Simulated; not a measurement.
# Br8Pa2, revPBE: a self-consistent calculation at fixed positions

Program: an electronic-structure code (development build), plane waves with its own PAW datasets. The cell is disordered. It was generated, and needn't be a real material.

## Input

Lengths are in Å, energies in eV and positions fractional. Keys for the starting density, mixing and convergence are left out.

```yaml
crystal:
  lattice:
    - [7.949754, -1.521417, -0.404809]
    - [1.621704, 6.122339, 1.365988]
    - [-0.617401, -0.123351, 6.892504]
  atoms:
    - { symbol: Br, position: [0.714093, 0.59739, 0.943288] }
    - { symbol: Br, position: [0.84779, 0.364039, 0.643276] }
    - { symbol: Br, position: [0.393353, 0.809171, 0.054636] }
    - { symbol: Br, position: [0.642093, 0.071437, 0.872028] }
    - { symbol: Br, position: [0.940833, 0.103907, 0.168155] }
    - { symbol: Br, position: [0.752595, 0.823692, 0.478214] }
    - { symbol: Br, position: [0.604432, 0.313403, 0.291119] }
    - { symbol: Br, position: [0.009136, 0.528984, 0.276546] }
    - { symbol: Pa, position: [0.253639, 0.351219, 0.907995] }
    - { symbol: Pa, position: [0.319925, 0.959837, 0.50705] }
kpoints:
  mp_grid: { grid: [3, 3, 3], shift: [0.5, 0.5, 0.5] }
magnetization:
  spin_polarized: false
scf:
  occupations: { method: cold, width: 0.0123 }
  lower_state_search: "off"
hamiltonian:
  pseudopotentials: { kind: paw }
  xc: revpbe
basis:
  ecutwfc: 420
```

## Result

- Free energy: -49619.9014 eV per cell, -4961.9901 eV per atom (its zero depends on the PAW datasets)
- Energy extrapolated to zero smearing: -49619.9011 eV per cell
- Valence electrons: 82
- k-points at the start of the run: 14
- Spin: not polarised

Electrons near each atom are the smooth valence density's integral over a sphere (radii in Å: Br 1.40, Pa 1.40). The spheres may overlap, only waves up to 11 Å⁻¹ are summed, and the values aren't ionic charges.

| Atom | Electrons |
|---|---|
| Br 1 | 5.93 |
| Br 2 | 5.89 |
| Br 3 | 5.97 |
| Br 4 | 5.93 |
| Br 5 | 5.95 |
| Br 6 | 5.92 |
| Br 7 | 5.93 |
| Br 8 | 5.92 |
| Pa 9 | 9.45 |
| Pa 10 | 9.46 |

Long-wave Fourier components of the smooth valence density, as its integral over the cell times exp(-iG·r), in electrons:

| h k l | d, Å | Re | Im |
|---|---|---|---|
| 1 0 0 | 8.004 | -4.20 | 3.63 |
| 0 0 1 | 6.746 | 4.47 | -2.70 |
| 0 1 0 | 6.362 | 1.72 | -6.24 |
| 1 0 -1 | 5.575 | -4.25 | 2.28 |
| 1 1 0 | 5.193 | -9.09 | -8.13 |
| 0 1 1 | 5.112 | -5.07 | -5.40 |
| 1 0 1 | 4.823 | -2.02 | -7.09 |
| 1 -1 0 | 4.792 | -7.47 | 0.16 |
| 1 -1 -1 | 4.398 | 9.98 | 9.35 |
| 0 1 -1 | 4.261 | -9.74 | -3.44 |
| 1 1 1 | 4.224 | 1.44 | -1.81 |
| 1 1 -1 | 4.015 | 0.10 | 11.5 |
| 2 0 0 | 4.002 | -12.1 | 6.05 |
| 2 0 -1 | 3.686 | 1.61 | 8.35 |

This state isn't known to be the ground state.
